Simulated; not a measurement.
# MnSe, B3LYP: a self-consistent calculation at fixed positions

Program: an electronic-structure code (development build), plane waves with its own PAW datasets. The cell is a known structure type with other elements put in, then strained and with its atoms displaced. It was generated, and needn't be a real material.

## Input

Lengths are in Å, energies in eV and positions fractional. Keys for the starting density, mixing and convergence are left out.

```yaml
crystal:
  lattice:
    - [0.024424, 2.722179, 2.683027]
    - [2.594516, 0.019101, 2.688349]
    - [2.647957, 2.780943, -0.03434]
  atoms:
    - { symbol: Mn, position: [0.037685, 0.963042, 0.006619], spin: 4.5 }
    - { symbol: Se, position: [0.527997, 0.510984, 0.352304] }
kpoints:
  mp_grid: { grid: [6, 6, 6], shift: [0, 0, 0] }
magnetization:
  spin_polarized: true
scf:
  occupations: { method: fermi_dirac }
hamiltonian:
  pseudopotentials: { kind: paw }
  xc: b3lyp
basis:
  ecutwfc: 420
```

## Result

- Free energy: -9384.8722 eV per cell, -4692.4361 eV per atom (its zero depends on the PAW datasets)
- Energy extrapolated to zero smearing: -9384.8722 eV per cell
- Valence electrons: 31
- k-points at the start of the run: 112
- Spin: collinear
- Total spin moment of the cell: about 5.0 μB

Electrons near each atom are the smooth valence density's integral over a sphere (radii in Å: Mn 1.40, Se 1.40). The spheres may overlap, only waves up to 11 Å⁻¹ are summed, and the values aren't ionic charges. The spin moments are the program's own, from other spheres that don't overlap.

| Atom | Electrons | Spin moment, μB |
|---|---|---|
| Mn 1 | 14.15 | 4.20 |
| Se 2 | 15.42 | 0.14 |

Long-wave Fourier components of the smooth valence density, as its integral over the cell times exp(-iG·r), in electrons:

| h k l | d, Å | Re | Im |
|---|---|---|---|
| 0 0 1 | 3.154 | 3.86 | -9.58 |
| 1 1 1 | 3.102 | 1.83 | -7.62 |
| 0 1 0 | 3.070 | -0.95 | 3.19 |
| 1 0 0 | 3.064 | -0.82 | -0.50 |
| 1 0 1 | 2.741 | 16.9 | 4.32 |
| 1 1 0 | 2.703 | 19.6 | -2.51 |
| 0 1 1 | 2.608 | 15.7 | 9.27 |
| 0 1 -1 | 1.938 | 11.2 | -4.31 |
| 1 1 2 | 1.917 | 6.95 | 6.76 |
| 2 1 1 | 1.911 | 13.4 | 1.57 |
| 1 0 -1 | 1.887 | 10.3 | -7.90 |
| 1 2 1 | 1.867 | 12.8 | 5.47 |
| 1 -1 0 | 1.863 | 13.4 | -3.95 |
| 1 0 2 | 1.665 | 6.58 | -8.23 |

This state isn't known to be the ground state.
